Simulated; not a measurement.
# Er2P2, PBE +U: a self-consistent calculation at fixed positions

Program: an electronic-structure code (development build), plane waves with its own PAW datasets. The cell is a known structure type with other elements put in, at an estimated volume. It was generated, and needn't be a real material.

## Input

Lengths are in Å, energies in eV and positions fractional. Keys for the starting density, mixing and convergence are left out.

```yaml
crystal:
  lattice:
    - [5.54701202, 2.77350601, 2.77350601]
    - [2.77350601, 5.54701202, 2.77350601]
    - [2.77350601, 2.77350601, 5.54701202]
  atoms:
    - { symbol: Er, position: [0.0, 0.0, 0.0], spin: 3.0 }
    - { symbol: Er, position: [0.5, 0.5, 0.5], spin: 3.0 }
    - { symbol: P, position: [0.25, 0.25, 0.25] }
    - { symbol: P, position: [0.75, 0.75, 0.75] }
kpoints:
  mp_grid: { grid: [5, 5, 5], shift: [0.0, 0.0, 0.0] }
magnetization:
  spin_polarized: true
scf:
  occupations: { method: gaussian, width: 0.0171 }
hamiltonian:
  pseudopotentials: { kind: paw }
  xc: pbe
  hubbard:
    projectors: all-electron-ortho-atomic
    sites: [{ species: Er, l: f, u_eff: 4.09 }]
basis:
  ecutwfc: 420
```

## Result

- Free energy: -25690.8088 eV per cell, -6422.7022 eV per atom (its zero depends on the PAW datasets)
- Energy extrapolated to zero smearing: -25690.8087 eV per cell
- Valence electrons: 54
- k-points at the start of the run: 63 (the crystal's symmetry wasn't imposed)
- Spin: collinear
- Total spin moment of the cell: about 6.0 μB

Electrons near each atom are the smooth valence density's integral over a sphere (radii in Å: Er 1.40, P 1.39). The spheres may overlap, only waves up to 11 Å⁻¹ are summed, and the values aren't ionic charges. The spin moments are the program's own, from other spheres that don't overlap.

| Atom | Electrons | Spin moment, μB |
|---|---|---|
| Er 1 | 19.88 | 2.98 |
| Er 2 | 19.88 | 2.98 |
| P 3 | 4.70 | -0.02 |
| P 4 | 4.70 | -0.02 |

Long-wave Fourier components of the smooth valence density, as its integral over the cell times exp(-iG·r), in electrons:

| h k l | d, Å | Re | Im |
|---|---|---|---|
| 2 2 2 | 3.203 | 25.7 | 0.00 |
| 1 1 0 | 3.203 | 25.7 | 0.00 |
| 0 1 1 | 3.203 | 25.7 | 0.00 |
| 1 0 1 | 3.203 | 25.7 | 0.00 |
| 1 1 2 | 2.773 | 30.2 | 0.00 |
| 1 2 1 | 2.773 | 30.2 | 0.00 |
| 2 1 1 | 2.773 | 30.2 | 0.00 |
| 2 3 3 | 1.961 | 20.2 | 0.00 |
| 3 3 2 | 1.961 | 20.2 | 0.00 |
| 0 1 -1 | 1.961 | 20.2 | 0.00 |
| 1 0 -1 | 1.961 | 20.2 | 0.00 |
| 1 -1 0 | 1.961 | 20.2 | 0.00 |
| 3 2 3 | 1.961 | 20.2 | 0.00 |
| 3 4 3 | 1.673 | 16.1 | 0.00 |

This state isn't known to be the ground state. An open f shell has many self-consistent states, and a run often ends in a higher one.
